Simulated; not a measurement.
# Tl6Pr2, PBE: a self-consistent calculation at fixed positions

Program: an electronic-structure code (development build), plane waves with its own PAW datasets. The cell matches entry 1537772 of the Crystallography Open Database, at 0.977 times its volume per atom.

## Input

Lengths are in Å, energies in eV and positions fractional. Keys for the starting density, mixing and convergence are left out.

```yaml
crystal:
  lattice:
    - [4.71521465, 4.71521465, 0.0]
    - [0.0, 4.71521465, 4.71521465]
    - [4.71521465, 0.0, 4.71521465]
  atoms:
    - { symbol: Tl, position: [0.0, 0.5, 0.0], spin: 0.0 }
    - { symbol: Tl, position: [0.5, 0.0, 0.5], spin: 0.0 }
    - { symbol: Tl, position: [0.0, 0.0, 0.5], spin: 0.0 }
    - { symbol: Tl, position: [0.5, 0.5, 0.0], spin: 0.0 }
    - { symbol: Tl, position: [0.0, 0.5, 0.5], spin: 0.0 }
    - { symbol: Tl, position: [0.5, 0.0, 0.0], spin: 0.0 }
    - { symbol: Pr, position: [0.0, 0.0, 0.0], spin: 2.0 }
    - { symbol: Pr, position: [0.5, 0.5, 0.5], spin: -2.0 }
kpoints:
  mp_grid: { grid: [4, 4, 4], shift: [0.0, 0.0, 0.0] }
magnetization:
  spin_polarized: true
scf:
  occupations: { method: fermi_dirac }
hamiltonian:
  pseudopotentials: { kind: paw }
  xc: pbe
basis:
  ecutwfc: 420
```

## Result

- Free energy: -82536.3338 eV per cell, -10317.0417 eV per atom (its zero depends on the PAW datasets)
- Energy extrapolated to zero smearing: -82536.1626 eV per cell
- Valence electrons: 104
- k-points at the start of the run: 36 (the crystal's symmetry wasn't imposed)
- Spin: collinear
- Total spin moment of the cell: about 0.0 μB

Electrons near each atom are the smooth valence density's integral over a sphere (radii in Å: Tl 1.40, Pr 1.40). The spheres may overlap, only waves up to 11 Å⁻¹ are summed, and the values aren't ionic charges. The spin moments are the program's own, from other spheres that don't overlap.

| Atom | Electrons | Spin moment, μB |
|---|---|---|
| Tl 1 | 11.36 | 0.00 |
| Tl 2 | 11.36 | 0.00 |
| Tl 3 | 11.36 | 0.00 |
| Tl 4 | 11.36 | 0.00 |
| Tl 5 | 11.36 | 0.00 |
| Tl 6 | 11.36 | 0.00 |
| Pr 7 | 10.49 | 2.28 |
| Pr 8 | 10.49 | -2.28 |

Long-wave Fourier components of the smooth valence density, as its integral over the cell times exp(-iG·r), in electrons:

| h k l | d, Å | Re | Im |
|---|---|---|---|
| 0 1 1 | 4.715 | -1.78 | 0.00 |
| 1 0 1 | 4.715 | -1.78 | 0.00 |
| 1 1 0 | 4.715 | -1.78 | 0.00 |
| 0 1 -1 | 3.334 | -2.62 | 0.00 |
| 1 0 -1 | 3.334 | -2.62 | 0.00 |
| 1 1 2 | 3.334 | -2.62 | 0.00 |
| 1 2 1 | 3.334 | -2.62 | 0.00 |
| 1 -1 0 | 3.334 | -2.62 | 0.00 |
| 2 1 1 | 3.334 | -2.62 | 0.00 |
| 0 0 2 | 2.722 | 46.5 | 0.00 |
| 0 2 0 | 2.722 | 46.5 | 0.00 |
| 2 0 0 | 2.722 | 46.5 | 0.00 |
| 2 2 2 | 2.722 | 46.5 | 0.00 |
| 0 2 2 | 2.358 | 37.6 | 0.00 |

This state isn't known to be the ground state. An open f shell has many self-consistent states, and a run often ends in a higher one.
